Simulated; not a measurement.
# Se6Zr2, a composed functional: a self-consistent calculation at fixed positions

Program: an electronic-structure code (development build), plane waves with its own PAW datasets. The cell is a known structure type with other elements put in, at an estimated volume, with no exact symmetry. It was generated, and needn't be a real material.

## Input

Lengths are in Å, energies in eV and positions fractional. Keys for the starting density, mixing and convergence are left out.

```yaml
crystal:
  lattice:
    - [5.5652055, 0.06060033, 0.02349854]
    - [0.04223002, 3.8869775, 0.03883453]
    - [-1.22816134, 0.0826928, 9.65852646]
  atoms:
    - { symbol: Se, position: [0.891521, 0.755095, 0.169538] }
    - { symbol: Se, position: [0.116372, 0.248435, 0.830784] }
    - { symbol: Se, position: [0.45135, 0.752253, 0.169673] }
    - { symbol: Se, position: [0.549257, 0.245535, 0.827948] }
    - { symbol: Zr, position: [0.728878, 0.246933, 0.342785] }
    - { symbol: Zr, position: [0.29057, 0.743938, 0.656791] }
    - { symbol: Se, position: [0.767128, 0.742862, 0.554542] }
    - { symbol: Se, position: [0.238506, 0.244686, 0.445729] }
kpoints:
  mp_grid: { grid: [3, 5, 2], shift: [0.0, 0.5, 0.5] }
magnetization:
  spin_polarized: false
scf:
  occupations: { method: fermi_dirac }
  lower_state_search: "off"
hamiltonian:
  pseudopotentials: { kind: paw }
  xc: { exchange: rpw86, correlation: pbe }
basis:
  ecutwfc: 420
```

## Result

- Free energy: -41470.0619 eV per cell, -5183.7577 eV per atom (its zero depends on the PAW datasets)
- Energy extrapolated to zero smearing: -41470.0610 eV per cell
- Valence electrons: 120
- k-points at the start of the run: 15
- Spin: not polarised

Electrons near each atom are the smooth valence density's integral over a sphere (radii in Å: Se 1.40, Zr 1.40). The spheres may overlap, only waves up to 11 Å⁻¹ are summed, and the values aren't ionic charges.

| Atom | Electrons |
|---|---|
| Se 1 | 14.97 |
| Se 2 | 14.97 |
| Se 3 | 14.92 |
| Se 4 | 14.96 |
| Zr 5 | 9.80 |
| Zr 6 | 9.81 |
| Se 7 | 15.06 |
| Se 8 | 15.07 |

Long-wave Fourier components of the smooth valence density, as its integral over the cell times exp(-iG·r), in electrons:

| h k l | d, Å | Re | Im |
|---|---|---|---|
| 0 0 1 | 9.662 | -11.6 | 0.10 |
| 1 0 0 | 5.522 | -6.47 | -0.31 |
| 1 0 -1 | 5.069 | -16.5 | 0.85 |
| 0 0 2 | 4.831 | -14.7 | -0.25 |
| 1 0 1 | 4.560 | 10.1 | -1.46 |
| 0 1 0 | 3.886 | 0.76 | -0.01 |
| 1 0 -2 | 3.879 | -3.90 | -0.49 |
| 0 1 1 | 3.630 | 23.0 | -0.61 |
| 0 1 -1 | 3.581 | -21.6 | 0.87 |
| 1 0 2 | 3.434 | 15.2 | 0.33 |
| 0 0 3 | 3.221 | -44.3 | -0.36 |
| 1 1 0 | 3.215 | -18.4 | -0.34 |
| 1 -1 0 | 3.143 | 18.2 | -0.32 |
| 1 1 -1 | 3.101 | 13.1 | 1.48 |

This state isn't known to be the ground state.
